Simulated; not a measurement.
# BiSc, HSE06: a self-consistent calculation at fixed positions

Program: an electronic-structure code (development build), plane waves with its own PAW datasets. The cell is a known structure type with other elements put in, then strained and with its atoms displaced. It was generated, and needn't be a real material.

## Input

Lengths are in Å, energies in eV and positions fractional. Keys for the starting density, mixing and convergence are left out.

```yaml
crystal:
  lattice:
    - [3.790946, 0.006197, -0.02204]
    - [0.006197, 3.803406, -0.036966]
    - [-0.02204, -0.036966, 3.821007]
  atoms:
    - { symbol: Bi, position: [0.990202, 0.010228, 0.027996] }
    - { symbol: Sc, position: [0.475371, 0.50122, 0.469929] }
kpoints:
  mp_grid: { grid: [3, 3, 3], shift: [0, 0, 0] }
magnetization:
  spin_polarized: false
scf:
  occupations: { method: fermi_dirac }
hamiltonian:
  pseudopotentials: { kind: paw }
  xc: hse06
basis:
  ecutwfc: 420
```

## Result

The hybrid ran on the mesh above. Its free energy and density were then corrected to a 5×5×5 mesh, by adding the change that a PBE run showed between the two meshes.

- Free energy: -14536.9787 eV per cell, -7268.4894 eV per atom (its zero depends on the PAW datasets)
- Valence electrons: 26
- k-points at the start of the run: 14
- Spin: not polarised

Electrons near each atom are the smooth valence density's integral over a sphere (radii in Å: Bi 1.40, Sc 1.40). The spheres may overlap, only waves up to 11 Å⁻¹ are summed, and the values aren't ionic charges.

| Atom | Electrons |
|---|---|
| Bi 1 | 12.94 |
| Sc 2 | 9.26 |

Long-wave Fourier components of the smooth valence density, as its integral over the cell times exp(-iG·r), in electrons:

| h k l | d, Å | Re | Im |
|---|---|---|---|
| 0 0 1 | 3.820 | 2.49 | -3.18 |
| 0 1 0 | 3.803 | 2.47 | -0.59 |
| 1 0 0 | 3.791 | 2.56 | -0.55 |
| 0 1 -1 | 2.722 | 12.6 | -0.34 |
| 1 0 -1 | 2.707 | 12.5 | 1.44 |
| 1 1 0 | 2.689 | 12.5 | 0.81 |
| 1 -1 0 | 2.681 | 12.4 | 1.77 |
| 1 0 1 | 2.675 | 12.1 | 1.12 |
| 0 1 1 | 2.669 | 12.2 | -0.60 |
| 1 1 -1 | 2.222 | 0.51 | 1.09 |
| 1 -1 1 | 2.200 | 0.78 | -1.82 |
| 1 -1 -1 | 2.189 | 0.25 | 1.61 |
| 1 1 1 | 2.177 | 0.57 | -2.37 |
| 0 0 2 | 1.910 | 7.23 | 0.08 |

This state isn't known to be the ground state.
